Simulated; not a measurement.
# IAs4O6Sr, a composed functional: a self-consistent calculation at fixed positions

Program: an electronic-structure code (development build), plane waves with its own PAW datasets. The cell is a known structure type with other elements put in, at an estimated volume. It was generated, and needn't be a real material.

## Input

Lengths are in Å, energies in eV and positions fractional. Keys for the starting density, mixing and convergence are left out.

```yaml
crystal:
  lattice:
    - [2.632903, 4.560317, 0.0]
    - [-2.632903, 4.560317, 0.0]
    - [0.0, 0.0, 9.149712]
  atoms:
    - { symbol: I, position: [0.0, 0.0, 0.0] }
    - { symbol: As, position: [0.3333, 0.3334, 0.215] }
    - { symbol: As, position: [0.6666, 0.6667, 0.215] }
    - { symbol: As, position: [0.3333, 0.3334, 0.785] }
    - { symbol: As, position: [0.6667, 0.6667, 0.785] }
    - { symbol: O, position: [0.5, 0.5, 0.323] }
    - { symbol: O, position: [0.5, 0.0, 0.323] }
    - { symbol: O, position: [0.0, 0.5, 0.323] }
    - { symbol: O, position: [0.0, 0.5, 0.677] }
    - { symbol: O, position: [0.5, 0.0, 0.677] }
    - { symbol: O, position: [0.5, 0.5, 0.677] }
    - { symbol: Sr, position: [0.0, 0.0, 0.5] }
kpoints:
  mp_grid: { grid: [4, 4, 2], shift: [0.0, 0.0, 0.5] }
magnetization:
  spin_polarized: false
scf:
  occupations: { method: fermi_dirac }
  lower_state_search: "off"
hamiltonian:
  pseudopotentials: { kind: paw }
  xc: { exchange: r2scan, correlation: pbe }
basis:
  ecutwfc: 500
```

## Result

- Free energy: -33950.5094 eV per cell, -2829.2091 eV per atom (its zero depends on the PAW datasets)
- Energy extrapolated to zero smearing: -33950.4255 eV per cell
- Valence electrons: 123
- k-points at the start of the run: 10
- Spin: not polarised

Electrons near each atom are the smooth valence density's integral over a sphere (radii in Å: I 1.40, As 1.40, O 0.95, Sr 1.40). The spheres may overlap, only waves up to 11 Å⁻¹ are summed, and the values aren't ionic charges.

| Atom | Electrons |
|---|---|
| I 1 | 15.10 |
| As 2 | 15.01 |
| As 3 | 15.01 |
| As 4 | 15.01 |
| As 5 | 15.01 |
| O 6 | 5.84 |
| O 7 | 5.84 |
| O 8 | 5.84 |
| O 9 | 5.84 |
| O 10 | 5.84 |
| O 11 | 5.84 |
| Sr 12 | 7.83 |

Long-wave Fourier components of the smooth valence density, as its integral over the cell times exp(-iG·r), in electrons:

| h k l | d, Å | Re | Im |
|---|---|---|---|
| 0 0 1 | 9.150 | 4.14 | 0.00 |
| 0 0 2 | 4.575 | -42.8 | 0.00 |
| 0 1 0 | 4.560 | -15.1 | 0.01 |
| 1 0 0 | 4.560 | -15.1 | 0.00 |
| 1 1 0 | 4.560 | -15.1 | 0.00 |
| 0 1 1 | 4.082 | 5.90 | 0.00 |
| 0 1 -1 | 4.082 | 5.90 | 0.00 |
| 1 0 1 | 4.082 | 5.90 | 0.01 |
| 1 0 -1 | 4.082 | 5.90 | -0.01 |
| 1 1 1 | 4.082 | 5.90 | -0.01 |
| 1 1 -1 | 4.082 | 5.90 | 0.01 |
| 0 1 2 | 3.230 | 39.9 | -0.01 |
| 0 1 -2 | 3.230 | 39.9 | -0.01 |
| 1 0 2 | 3.230 | 39.9 | 0.01 |

This state isn't known to be the ground state.
